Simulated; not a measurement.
# In2Te4Br2, PBE: a self-consistent calculation at fixed positions

Program: an electronic-structure code (development build), plane waves with its own PAW datasets. The cell is a known structure type with other elements put in, then strained and with its atoms displaced. It was generated, and needn't be a real material.

## Input

Lengths are in Å, energies in eV and positions fractional. Keys for the starting density, mixing and convergence are left out.

```yaml
crystal:
  lattice:
    - [-0.121862, 6.799824, 0.118868]
    - [6.610854, -0.121862, -0.063883]
    - [3.306891, 3.222881, -6.451784]
  atoms:
    - { symbol: In, position: [0.498765, 0.46252, 0.013279] }
    - { symbol: In, position: [0.233857, 0.768381, 0.489847] }
    - { symbol: Te, position: [0.357908, 0.369521, 0.762809] }
    - { symbol: Te, position: [0.580777, 0.106034, 0.269355] }
    - { symbol: Te, position: [0.866052, 0.821896, 0.798216] }
    - { symbol: Te, position: [0.131658, 0.611746, 0.261578] }
    - { symbol: Br, position: [0.012255, 0.004197, 0.968592] }
    - { symbol: Br, position: [0.784708, 0.233454, 0.493474] }
kpoints:
  mp_grid: { grid: [3, 3, 3], shift: [0.0, 0.5, 0.0] }
magnetization:
  spin_polarized: false
scf:
  occupations: { method: fermi_dirac }
  lower_state_search: "off"
hamiltonian:
  pseudopotentials: { kind: paw }
  xc: pbe
basis:
  ecutwfc: 420
```

## Result

- Free energy: -44680.2853 eV per cell, -5585.0357 eV per atom (its zero depends on the PAW datasets)
- Energy extrapolated to zero smearing: -44680.2319 eV per cell
- Valence electrons: 104
- k-points at the start of the run: 14
- Spin: not polarised

Electrons near each atom are the smooth valence density's integral over a sphere (radii in Å: In 1.40, Te 1.40, Br 1.40). The spheres may overlap, only waves up to 11 Å⁻¹ are summed, and the values aren't ionic charges.

| Atom | Electrons |
|---|---|
| In 1 | 11.51 |
| In 2 | 11.50 |
| Te 3 | 14.06 |
| Te 4 | 14.18 |
| Te 5 | 14.11 |
| Te 6 | 14.05 |
| Br 7 | 6.10 |
| Br 8 | 6.02 |

Long-wave Fourier components of the smooth valence density, as its integral over the cell times exp(-iG·r), in electrons:

| h k l | d, Å | Re | Im |
|---|---|---|---|
| 0 0 1 | 6.475 | 2.42 | -1.32 |
| 1 0 0 | 6.104 | -5.37 | -9.88 |
| 1 0 1 | 5.931 | -7.90 | 11.7 |
| 0 1 1 | 5.929 | -7.63 | -6.78 |
| 0 1 0 | 5.842 | -6.33 | 5.20 |
| 1 -1 0 | 4.823 | -0.15 | -6.11 |
| 1 1 1 | 4.654 | -0.58 | 3.10 |
| 1 -1 -1 | 3.941 | 30.6 | -47.4 |
| 1 -1 1 | 3.799 | 32.8 | 41.8 |
| 1 1 0 | 3.799 | 15.0 | 44.1 |
| 1 1 2 | 3.760 | 23.4 | -41.3 |
| 1 0 -1 | 3.702 | -2.08 | 2.64 |
| 0 1 2 | 3.645 | -4.97 | 7.41 |
| 1 0 2 | 3.587 | -3.09 | 3.99 |

This state isn't known to be the ground state.
